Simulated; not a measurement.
# Pd3Pr, r2SCAN: a self-consistent calculation at fixed positions

Program: an electronic-structure code (development build), plane waves with its own PAW datasets. The cell is a known structure type with other elements put in, at an estimated volume. It was generated, and needn't be a real material.

## Input

Lengths are in Å, energies in eV and positions fractional. Keys for the starting density, mixing and convergence are left out.

```yaml
crystal:
  lattice:
    - [0.0, 4.165302, 0.0]
    - [4.165302, 0.0, 0.0]
    - [2.082651, 2.082651, -4.282317]
  atoms:
    - { symbol: Pd, position: [0.75, 0.25, 0.5] }
    - { symbol: Pd, position: [0.25, 0.75, 0.5] }
    - { symbol: Pr, position: [0.0, 0.0, 0.0] }
    - { symbol: Pd, position: [0.5, 0.5, 0.0] }
kpoints:
  mp_grid: { grid: [5, 5, 4], shift: [0.5, 0.5, 0.0] }
magnetization:
  spin_polarized: false
scf:
  occupations: { method: fermi_dirac }
  lower_state_search: standard
hamiltonian:
  pseudopotentials: { kind: paw }
  xc: r2scan
basis:
  ecutwfc: 500
```

## Result

- Free energy: -27907.5531 eV per cell, -6976.8883 eV per atom (its zero depends on the PAW datasets)
- Energy extrapolated to zero smearing: -27907.3816 eV per cell
- Valence electrons: 67
- k-points at the start of the run: 33
- Spin: not polarised

Electrons near each atom are the smooth valence density's integral over a sphere (radii in Å: Pd 1.40, Pr 1.40). The spheres may overlap, only waves up to 11 Å⁻¹ are summed, and the values aren't ionic charges.

| Atom | Electrons |
|---|---|
| Pd 1 | 17.30 |
| Pd 2 | 17.30 |
| Pr 3 | 10.49 |
| Pd 4 | 17.32 |

Long-wave Fourier components of the smooth valence density, as its integral over the cell times exp(-iG·r), in electrons:

| h k l | d, Å | Re | Im |
|---|---|---|---|
| 0 0 1 | 4.282 | -6.29 | 0.00 |
| 0 1 0 | 3.746 | -6.26 | 0.00 |
| 0 1 1 | 3.746 | -6.26 | 0.00 |
| 1 0 0 | 3.746 | -6.26 | 0.00 |
| 1 0 1 | 3.746 | -6.26 | 0.00 |
| 1 1 1 | 2.945 | -6.05 | 0.00 |
| 1 -1 0 | 2.945 | -6.05 | 0.00 |
| 1 1 0 | 2.427 | 32.5 | 0.00 |
| 1 1 2 | 2.427 | 32.4 | 0.00 |
| 1 -1 1 | 2.427 | 32.4 | 0.00 |
| 1 -1 -1 | 2.427 | 32.4 | 0.00 |
| 0 1 2 | 2.355 | -5.64 | 0.00 |
| 0 1 -1 | 2.355 | -5.64 | 0.00 |
| 1 0 2 | 2.355 | -5.64 | 0.00 |

This state isn't known to be the ground state.
